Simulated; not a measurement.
# SrHGeGa, PBEsol: a self-consistent calculation at fixed positions

Program: an electronic-structure code (development build), plane waves with its own PAW datasets. The cell is strained, with displaced atoms. It was generated, and needn't be a real material.

## Input

Lengths are in Å, energies in eV and positions fractional. Keys for the starting density, mixing and convergence are left out.

```yaml
crystal:
  lattice:
    - [4.287863, 0.064639, 0.045818]
    - [-2.087953, 3.718231, 0.011872]
    - [0.053925, 0.047268, 5.138738]
  atoms:
    - { symbol: Sr, position: [0.983121, 0.001023, 0.011696] }
    - { symbol: H, position: [0.656511, 0.314081, 0.913012] }
    - { symbol: Ge, position: [0.338865, 0.667074, 0.432262] }
    - { symbol: Ga, position: [0.657302, 0.33419, 0.563179] }
kpoints:
  mp_grid: { grid: [5, 5, 4], shift: [0.5, 0.5, 0.0] }
magnetization:
  spin_polarized: false
scf:
  occupations: { method: fermi_dirac }
  lower_state_search: "off"
hamiltonian:
  pseudopotentials: { kind: paw }
  xc: pbesol
basis:
  ecutwfc: 420
```

## Result

- Free energy: -11506.5161 eV per cell, -2876.6290 eV per atom (its zero depends on the PAW datasets)
- Energy extrapolated to zero smearing: -11506.5153 eV per cell
- Valence electrons: 38
- k-points at the start of the run: 51
- Spin: not polarised

Electrons near each atom are the smooth valence density's integral over a sphere (radii in Å: Sr 1.40, H 0.66, Ge 1.40, Ga 1.40). The spheres may overlap, only waves up to 11 Å⁻¹ are summed, and the values aren't ionic charges.

| Atom | Electrons |
|---|---|
| Sr 1 | 8.01 |
| H 2 | 0.65 |
| Ge 3 | 12.96 |
| Ga 4 | 12.11 |

Long-wave Fourier components of the smooth valence density, as its integral over the cell times exp(-iG·r), in electrons:

| h k l | d, Å | Re | Im |
|---|---|---|---|
| 0 0 1 | 5.137 | -13.4 | -0.75 |
| 1 0 0 | 3.769 | -6.08 | 0.47 |
| 0 1 0 | 3.749 | -5.09 | -0.04 |
| 1 -1 0 | 3.674 | -4.37 | 0.53 |
| 1 0 1 | 3.079 | 7.05 | 1.18 |
| 0 1 1 | 3.054 | 20.1 | -1.28 |
| 0 1 -1 | 3.003 | 6.10 | -0.76 |
| 1 -1 1 | 3.001 | 19.1 | -0.45 |
| 1 0 -1 | 3.000 | 20.1 | 1.80 |
| 1 -1 -1 | 2.976 | 5.00 | -0.06 |
| 0 0 2 | 2.569 | 15.5 | 0.66 |
| 1 1 0 | 2.187 | 18.5 | 0.48 |
| 1 0 2 | 2.150 | 6.00 | -0.32 |
| 2 -1 0 | 2.143 | 18.0 | 0.96 |

This state isn't known to be the ground state.
